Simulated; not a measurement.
# GeS4SrLi2, a composed functional: a self-consistent calculation at fixed positions

Program: an electronic-structure code (development build), plane waves with its own PAW datasets. The cell is disordered. It was generated, and needn't be a real material.

## Input

Lengths are in Å, energies in eV and positions fractional. Keys for the starting density, mixing and convergence are left out.

```yaml
crystal:
  lattice:
    - [5.63169, -0.506119, 0.411345]
    - [-0.934794, 5.199395, 0.265886]
    - [-0.347399, 0.510747, 5.936419]
  atoms:
    - { symbol: Ge, position: [0.732408, 0.490419, 0.084668] }
    - { symbol: S, position: [0.521886, 0.402804, 0.48386] }
    - { symbol: S, position: [0.888958, 0.273574, 0.607003] }
    - { symbol: S, position: [0.451487, 0.807167, 0.888255] }
    - { symbol: S, position: [0.362245, 0.244002, 0.875847] }
    - { symbol: Sr, position: [0.133402, 0.866613, 0.488375] }
    - { symbol: Li, position: [0.876522, 0.031576, 0.024943] }
    - { symbol: Li, position: [0.187827, 0.439247, 0.193202] }
kpoints:
  mp_grid: { grid: [4, 4, 3], shift: [0.5, 0.5, 0.0] }
magnetization:
  spin_polarized: false
scf:
  occupations: { method: fermi_dirac }
  lower_state_search: "off"
hamiltonian:
  pseudopotentials: { kind: paw }
  xc: { exchange: { rpw86: 0.23, b88: 0.77 }, correlation: pbe }
basis:
  ecutwfc: 420
```

## Result

- Free energy: -11918.6811 eV per cell, -1489.8351 eV per atom (its zero depends on the PAW datasets)
- Energy extrapolated to zero smearing: -11918.6230 eV per cell
- Valence electrons: 54
- k-points at the start of the run: 24
- Spin: not polarised

Electrons near each atom are the smooth valence density's integral over a sphere (radii in Å: Ge 1.40, S 1.32, Sr 1.40, Li 1.40). The spheres may overlap, only waves up to 11 Å⁻¹ are summed, and the values aren't ionic charges.

| Atom | Electrons |
|---|---|
| Ge 1 | 12.67 |
| S 2 | 5.25 |
| S 3 | 5.18 |
| S 4 | 5.19 |
| S 5 | 5.19 |
| Sr 6 | 8.00 |
| Li 7 | 2.62 |
| Li 8 | 2.73 |

Long-wave Fourier components of the smooth valence density, as its integral over the cell times exp(-iG·r), in electrons:

| h k l | d, Å | Re | Im |
|---|---|---|---|
| 0 0 1 | 5.900 | 4.85 | -0.38 |
| 1 0 0 | 5.469 | -2.32 | 4.72 |
| 0 1 0 | 5.049 | -9.73 | -4.12 |
| 1 -1 0 | 4.320 | 1.42 | -13.1 |
| 0 1 1 | 4.160 | -5.98 | 7.42 |
| 1 0 1 | 4.107 | -1.54 | 6.96 |
| 1 0 -1 | 3.921 | -11.1 | 11.7 |
| 1 -1 -1 | 3.651 | 7.34 | 1.65 |
| 0 1 -1 | 3.578 | -8.62 | -8.07 |
| 1 -1 1 | 3.341 | -3.59 | -2.33 |
| 1 1 0 | 3.302 | 8.65 | -10.0 |
| 1 1 1 | 3.051 | -8.54 | -8.17 |
| 0 0 2 | 2.950 | 13.2 | -6.44 |
| 1 1 -1 | 2.737 | -4.31 | -5.68 |

This state isn't known to be the ground state.
